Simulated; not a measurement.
# Ba2Ho6Mn, a composed functional +U: a self-consistent calculation at fixed positions

Program: an electronic-structure code (development build), plane waves with its own PAW datasets. The cell is a known structure type with other elements put in, then strained and with its atoms displaced. It was generated, and needn't be a real material.

## Input

Lengths are in Å, energies in eV and positions fractional. Keys for the starting density, mixing and convergence are left out.

```yaml
crystal:
  lattice:
    - [8.535667, 0.150762, 0.063378]
    - [-4.13727, 7.632391, -0.08709]
    - [0.032453, -0.032757, 4.24122]
  atoms:
    - { symbol: Ba, position: [0.343424, 0.661477, 0.023973] }
    - { symbol: Ba, position: [0.689613, 0.347798, 0.021291] }
    - { symbol: Ho, position: [0.613688, 0.010462, 0.511536] }
    - { symbol: Ho, position: [0.40608, 0.420792, 0.487898] }
    - { symbol: Ho, position: [0.010412, 0.599232, 0.463494] }
    - { symbol: Mn, position: [0.991268, 0.003236, 0.509511] }
    - { symbol: Ho, position: [0.244312, 0.986793, 0.999906] }
    - { symbol: Ho, position: [0.742868, 0.734973, 0.996657] }
    - { symbol: Ho, position: [0.001964, 0.220168, 0.020785] }
kpoints:
  mp_grid: { grid: [3, 3, 4], shift: [0.5, 0.5, 0.5] }
magnetization:
  spin_polarized: false
scf:
  occupations: { method: fermi_dirac }
hamiltonian:
  pseudopotentials: { kind: paw }
  xc: { exchange: { pbe: 0.51, b88: 0.49 }, correlation: pbe }
  hubbard:
    projectors: atomic
    sites:
      - { species: Ho, l: f, u_eff: 4.64 }
      - { species: Mn, l: d, u_eff: 6.75 }
basis:
  ecutwfc: 420
```

## Result

- Free energy: -83797.6128 eV per cell, -9310.8459 eV per atom (its zero depends on the PAW datasets)
- Energy extrapolated to zero smearing: -83797.1151 eV per cell
- Valence electrons: 161
- k-points at the start of the run: 18
- Spin: not polarised

Electrons near each atom are the smooth valence density's integral over a sphere (radii in Å: Ba 1.40, Ho 1.40, Mn 1.40). The spheres may overlap, only waves up to 11 Å⁻¹ are summed, and the values aren't ionic charges.

| Atom | Electrons |
|---|---|
| Ba 1 | 7.61 |
| Ba 2 | 7.56 |
| Ho 3 | 18.92 |
| Ho 4 | 18.95 |
| Ho 5 | 18.94 |
| Mn 6 | 14.22 |
| Ho 7 | 18.92 |
| Ho 8 | 18.97 |
| Ho 9 | 18.99 |

Eigenvalues of the Hubbard occupation matrices (for one spin):

- Ho 3 4f: 0.00 0.34 1.00 1.00 1.00 1.00 1.00
- Ho 4 4f: 0.00 0.35 1.00 1.00 1.00 1.00 1.00
- Ho 5 4f: 0.00 0.35 1.00 1.00 1.00 1.00 1.00
- Mn 6 3d: 0.03 0.07 0.96 0.96 0.97
- Ho 7 4f: 0.00 0.33 1.00 1.00 1.00 1.00 1.00
- Ho 8 4f: 0.00 0.33 1.00 1.00 1.00 1.00 1.00
- Ho 9 4f: 0.00 0.33 1.00 1.00 1.00 1.00 1.00

Long-wave Fourier components of the smooth valence density, as its integral over the cell times exp(-iG·r), in electrons:

| h k l | d, Å | Re | Im |
|---|---|---|---|
| 0 1 0 | 7.704 | 12.5 | 2.65 |
| 1 0 0 | 7.576 | 14.2 | 1.97 |
| 1 -1 0 | 7.356 | 15.7 | 3.55 |
| 1 1 0 | 4.469 | -4.54 | 0.61 |
| 1 -2 0 | 4.334 | -18.8 | 5.07 |
| 2 -1 0 | 4.266 | -13.4 | -1.87 |
| 0 0 1 | 4.240 | -0.89 | -6.41 |
| 0 2 0 | 3.852 | 22.5 | -10.1 |
| 2 0 0 | 3.788 | 14.4 | -3.51 |
| 0 1 -1 | 3.739 | 10.9 | -4.45 |
| 1 0 1 | 3.710 | 6.55 | -4.93 |
| 1 -1 1 | 3.707 | 10.9 | -2.33 |
| 0 1 1 | 3.691 | 9.62 | 7.59 |
| 1 0 -1 | 3.691 | 10.5 | 3.15 |

This state isn't known to be the ground state.
